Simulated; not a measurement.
# H8Li2Pd2, r2SCAN: a self-consistent calculation at fixed positions

Program: an electronic-structure code (development build), plane waves with its own PAW datasets. The cell is a known structure type with other elements put in, then strained and with its atoms displaced. It was generated, and needn't be a real material.

## Input

Lengths are in Å, energies in eV and positions fractional. Keys for the starting density, mixing and convergence are left out.

```yaml
crystal:
  lattice:
    - [-6.762599, 0.005207, -0.033987]
    - [0.016086, -2.787251, 2.781445]
    - [0.011801, 2.804863, 2.799108]
  atoms:
    - { symbol: H, position: [0.726197, 0.212693, 0.748577] }
    - { symbol: H, position: [0.22764, 0.778074, 0.170875] }
    - { symbol: Li, position: [0.002707, 0.027909, 0.016043] }
    - { symbol: Li, position: [0.513218, 0.05064, 0.991312] }
    - { symbol: Pd, position: [0.757494, 0.081125, 0.472032] }
    - { symbol: Pd, position: [0.244344, 0.477556, 0.017401] }
    - { symbol: H, position: [0.889868, 0.807164, 0.476746] }
    - { symbol: H, position: [0.092077, 0.475713, 0.816118] }
    - { symbol: H, position: [0.600465, 0.84933, 0.464307] }
    - { symbol: H, position: [0.379108, 0.424536, 0.843149] }
    - { symbol: H, position: [0.749688, 0.267242, 0.242743] }
    - { symbol: H, position: [0.257005, 0.218828, 0.250766] }
kpoints:
  mp_grid: { grid: [3, 5, 5], shift: [0.5, 0.0, 0.5] }
magnetization:
  spin_polarized: false
scf:
  occupations: { method: fermi_dirac }
  lower_state_search: "off"
hamiltonian:
  pseudopotentials: { kind: paw }
  xc: r2scan
basis:
  ecutwfc: 500
```

## Result

- Free energy: -14493.8534 eV per cell, -1207.8211 eV per atom (its zero depends on the PAW datasets)
- Energy extrapolated to zero smearing: -14493.8153 eV per cell
- Valence electrons: 50
- k-points at the start of the run: 38
- Spin: not polarised

Electrons near each atom are the smooth valence density's integral over a sphere (radii in Å: H 0.66, Li 1.40, Pd 1.40). The spheres may overlap, only waves up to 11 Å⁻¹ are summed, and the values aren't ionic charges.

| Atom | Electrons |
|---|---|
| H 1 | 1.14 |
| H 2 | 0.93 |
| Li 3 | 3.05 |
| Li 4 | 3.02 |
| Pd 5 | 18.77 |
| Pd 6 | 18.79 |
| H 7 | 0.81 |
| H 8 | 0.98 |
| H 9 | 0.82 |
| H 10 | 1.33 |
| H 11 | 1.31 |
| H 12 | 0.85 |

Long-wave Fourier components of the smooth valence density, as its integral over the cell times exp(-iG·r), in electrons:

| h k l | d, Å | Re | Im |
|---|---|---|---|
| 1 0 0 | 6.762 | 1.38 | 0.17 |
| 0 0 1 | 3.962 | 3.97 | -4.41 |
| 0 1 0 | 3.938 | 2.17 | -10.4 |
| 1 0 -1 | 3.428 | -0.52 | -26.1 |
| 1 -1 0 | 3.415 | -4.92 | 24.3 |
| 1 0 1 | 3.410 | 0.36 | -26.9 |
| 1 1 0 | 3.391 | 4.62 | 25.1 |
| 2 0 0 | 3.381 | -23.4 | -0.44 |
| 0 1 -1 | 2.796 | -17.1 | 3.57 |
| 0 1 1 | 2.790 | -18.3 | -0.08 |
| 1 -1 -1 | 2.588 | 2.99 | 0.52 |
| 1 -1 1 | 2.585 | 6.70 | 1.15 |
| 1 1 -1 | 2.582 | -7.42 | 2.93 |
| 2 0 -1 | 2.580 | 2.50 | -6.00 |

This state isn't known to be the ground state.
